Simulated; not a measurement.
# Co2, PBE with spin-orbit coupling: a self-consistent calculation at fixed positions

Program: an electronic-structure code (development build), plane waves with its own PAW datasets. The cell is a known structure type with other elements put in, at an estimated volume. It was generated, and needn't be a real material.

## Input

Lengths are in Å, energies in eV and positions fractional. Keys for the starting density, mixing and convergence are left out.

```yaml
crystal:
  lattice:
    - [2.44266765, 0.0, 0.0]
    - [0.0, 2.44266765, 0.0]
    - [0.0, 0.0, 3.45445372]
  atoms:
    - { symbol: Co, position: [0.0, 0.0, 0.0], spin: 1.97, spin_axis: [0.0, 0.0, 1.0] }
    - { symbol: Co, position: [0.5, 0.5, 0.5], spin: 1.97, spin_axis: [0.86639, 0.0, 0.49937] }
kpoints:
  mp_grid: { grid: [7, 7, 5], shift: [0.5, 0.5, 0.0] }
magnetization:
  noncollinear: true
  spin_orbit: true
scf:
  occupations: { method: fermi_dirac }
hamiltonian:
  pseudopotentials: { kind: paw_fr }
  xc: pbe
basis:
  ecutwfc: 420
```

## Result

The moments were held by a constraint that the input above leaves out: spin_locking {"lock_directions": true}.

- Free energy: -10252.6114 eV per cell, -5126.3057 eV per atom (its zero depends on the PAW datasets)
- Energy extrapolated to zero smearing: -10252.5618 eV per cell
- Valence electrons: 34
- k-points at the start of the run: 72
- Spin: spinor wavefunctions
- Total spin moment of the cell: about (1.3, 0.0, 2.2) μB

Electrons near each atom are the smooth valence density's integral over a sphere (radii in Å: Co 1.39). The spheres may overlap, only waves up to 11 Å⁻¹ are summed, and the values aren't ionic charges. The spin moments are the program's own, under a smooth weight round each atom that overlaps its neighbours', so an atom can show some of a neighbour's spin and they needn't add up to the total.

| Atom | Electrons | Spin moment (x, y, z), μB |
|---|---|---|
| Co 1 | 17.35 | 0.02, 0.00, 1.51 |
| Co 2 | 17.35 | 1.29, 0.00, 0.77 |

Long-wave Fourier components of the smooth valence density, as its integral over the cell times exp(-iG·r), in electrons:

| h k l | d, Å | Re | Im |
|---|---|---|---|
| 0 1 1 | 1.994 | 19.0 | 0.00 |
| 0 1 -1 | 1.994 | 19.0 | 0.00 |
| 1 0 1 | 1.994 | 19.0 | 0.00 |
| 1 0 -1 | 1.994 | 19.0 | 0.00 |
| 0 0 2 | 1.727 | 16.6 | 0.00 |
| 1 1 0 | 1.727 | 16.6 | 0.00 |
| 1 -1 0 | 1.727 | 16.6 | 0.00 |
| 1 1 2 | 1.221 | 10.5 | 0.00 |
| 1 1 -2 | 1.221 | 10.5 | 0.00 |
| 1 -1 2 | 1.221 | 10.5 | 0.00 |
| 1 -1 -2 | 1.221 | 10.5 | 0.00 |
| 0 2 0 | 1.221 | 10.5 | 0.00 |
| 2 0 0 | 1.221 | 10.5 | 0.00 |
| 0 1 3 | 1.042 | 7.64 | 0.00 |
